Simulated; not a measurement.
# NiMn3N, PBE0: a self-consistent calculation at fixed positions

Program: an electronic-structure code (development build), plane waves with its own PAW datasets. The cell is strained, with displaced atoms. It was generated, and needn't be a real material.

## Input

Lengths are in Å, energies in eV and positions fractional. Keys for the starting density, mixing and convergence are left out.

```yaml
crystal:
  lattice:
    - [3.798384, 0.003388, -0.020481]
    - [0.003388, 3.788783, -0.008116]
    - [-0.020481, -0.008116, 3.758717]
  atoms:
    - { symbol: Ni, position: [0.991235, 0.010083, 0.017486], spin: 2.0 }
    - { symbol: Mn, position: [0.005609, 0.498989, 0.475456], spin: -4.5 }
    - { symbol: Mn, position: [0.491621, 0.983329, 0.49233], spin: 4.5 }
    - { symbol: Mn, position: [0.500166, 0.536478, 0.982452], spin: -4.5 }
    - { symbol: "N", position: [0.482395, 0.495865, 0.503935] }
kpoints:
  mp_grid: { grid: [5, 5, 5], shift: [0, 0, 0] }
magnetization:
  spin_polarized: true
scf:
  occupations: { method: gaussian, width: 0.0123 }
hamiltonian:
  pseudopotentials: { kind: paw }
  xc: pbe0
basis:
  ecutwfc: 420
```

## Result

- Free energy: -17916.5128 eV per cell, -3583.3026 eV per atom (its zero depends on the PAW datasets)
- Energy extrapolated to zero smearing: -17916.5128 eV per cell
- Valence electrons: 68
- k-points at the start of the run: 63
- Spin: collinear
- Total spin moment of the cell: about -3.5 μB

Electrons near each atom are the smooth valence density's integral over a sphere (radii in Å: Ni 1.38, Mn 1.40, N 1.02). The spheres may overlap, only waves up to 11 Å⁻¹ are summed, and the values aren't ionic charges. The spin moments are the program's own, from other spheres that don't overlap.

| Atom | Electrons | Spin moment, μB |
|---|---|---|
| Ni 1 | 17.85 | -0.26 |
| Mn 2 | 15.19 | -3.07 |
| Mn 3 | 15.18 | 3.21 |
| Mn 4 | 15.26 | -3.04 |
| N 5 | 5.48 | 0.03 |

Long-wave Fourier components of the smooth valence density, as the integral over the cell of the density times exp(-iG·r), in electrons:

| h k l | d, Å | Re | Im |
|---|---|---|---|
| 1 0 0 | 3.798 | -0.48 | -0.63 |
| 0 1 0 | 3.789 | -0.34 | 2.78 |
| 0 0 1 | 3.759 | -0.48 | -2.63 |
| 1 0 -1 | 2.686 | 6.39 | 5.54 |
| 1 1 0 | 2.685 | 6.22 | -3.11 |
| 1 -1 0 | 2.680 | 6.04 | 4.90 |
| 0 1 -1 | 2.674 | 6.80 | 2.03 |
| 0 1 1 | 2.663 | 6.20 | -1.03 |
| 1 0 1 | 2.657 | 6.37 | -1.67 |
| 1 1 -1 | 2.196 | 32.7 | -2.59 |
| 1 -1 -1 | 2.187 | 32.8 | 0.81 |
| 1 -1 1 | 2.177 | 32.6 | 3.52 |
| 1 1 1 | 2.174 | 32.8 | 0.11 |
| 2 0 0 | 1.899 | 33.2 | 1.77 |

This state isn't known to be the ground state.
